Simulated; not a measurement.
# Hg2F2Se2, a composed functional: a self-consistent calculation at fixed positions

Program: an electronic-structure code (development build), plane waves with its own PAW datasets. The cell is a known structure type with other elements put in, then strained and with its atoms displaced. It was generated, and needn't be a real material.

## Input

Lengths are in Å, energies in eV and positions fractional. Keys for the starting density, mixing and convergence are left out.

```yaml
crystal:
  lattice:
    - [5.6937, -0.022996, 0.059922]
    - [-0.015762, 4.042489, -0.001738]
    - [-0.101128, -0.002801, 8.101557]
  atoms:
    - { symbol: Hg, position: [0.045616, 0.276191, 0.196329] }
    - { symbol: Hg, position: [0.945435, 0.717196, 0.784012] }
    - { symbol: F, position: [0.685535, 0.288816, 0.032025] }
    - { symbol: F, position: [0.247113, 0.692228, 0.990307] }
    - { symbol: Se, position: [0.344057, 0.259026, 0.36179] }
    - { symbol: Se, position: [0.622032, 0.719117, 0.622555] }
kpoints:
  mp_grid: { grid: [3, 5, 3], shift: [0.5, 0.5, 0.0] }
magnetization:
  spin_polarized: false
scf:
  occupations: { method: fermi_dirac }
  lower_state_search: "off"
hamiltonian:
  pseudopotentials: { kind: paw }
  xc: { exchange: rpw86, correlation: pbe }
basis:
  ecutwfc: 420
```

## Result

- Free energy: -40420.2435 eV per cell, -6736.7073 eV per atom (its zero depends on the PAW datasets)
- Energy extrapolated to zero smearing: -40420.1452 eV per cell
- Valence electrons: 86
- k-points at the start of the run: 23
- Spin: not polarised

Electrons near each atom are the smooth valence density's integral over a sphere (radii in Å: Hg 1.40, F 0.96, Se 1.40). The spheres may overlap, only waves up to 11 Å⁻¹ are summed, and the values aren't ionic charges.

| Atom | Electrons |
|---|---|
| Hg 1 | 18.60 |
| Hg 2 | 18.51 |
| F 3 | 6.53 |
| F 4 | 6.55 |
| Se 5 | 15.01 |
| Se 6 | 14.87 |

Long-wave Fourier components of the smooth valence density, as its integral over the cell times exp(-iG·r), in electrons:

| h k l | d, Å | Re | Im |
|---|---|---|---|
| 0 0 1 | 8.102 | 3.20 | -1.35 |
| 1 0 0 | 5.694 | 11.9 | -1.50 |
| 1 0 -1 | 4.663 | 40.3 | -0.19 |
| 1 0 1 | 4.654 | -5.54 | -0.76 |
| 0 0 2 | 4.051 | -15.3 | -5.00 |
| 0 1 0 | 4.042 | -12.4 | -0.53 |
| 0 1 -1 | 3.618 | 42.8 | -0.89 |
| 0 1 1 | 3.616 | -48.3 | -4.08 |
| 1 -1 0 | 3.309 | 12.8 | -0.78 |
| 1 0 -2 | 3.304 | -38.6 | -0.21 |
| 1 0 2 | 3.298 | -6.81 | -0.10 |
| 1 1 0 | 3.284 | -17.2 | -0.28 |
| 1 -1 -1 | 3.064 | -35.9 | -0.66 |
| 1 -1 1 | 3.062 | -6.43 | -0.98 |

This state isn't known to be the ground state.
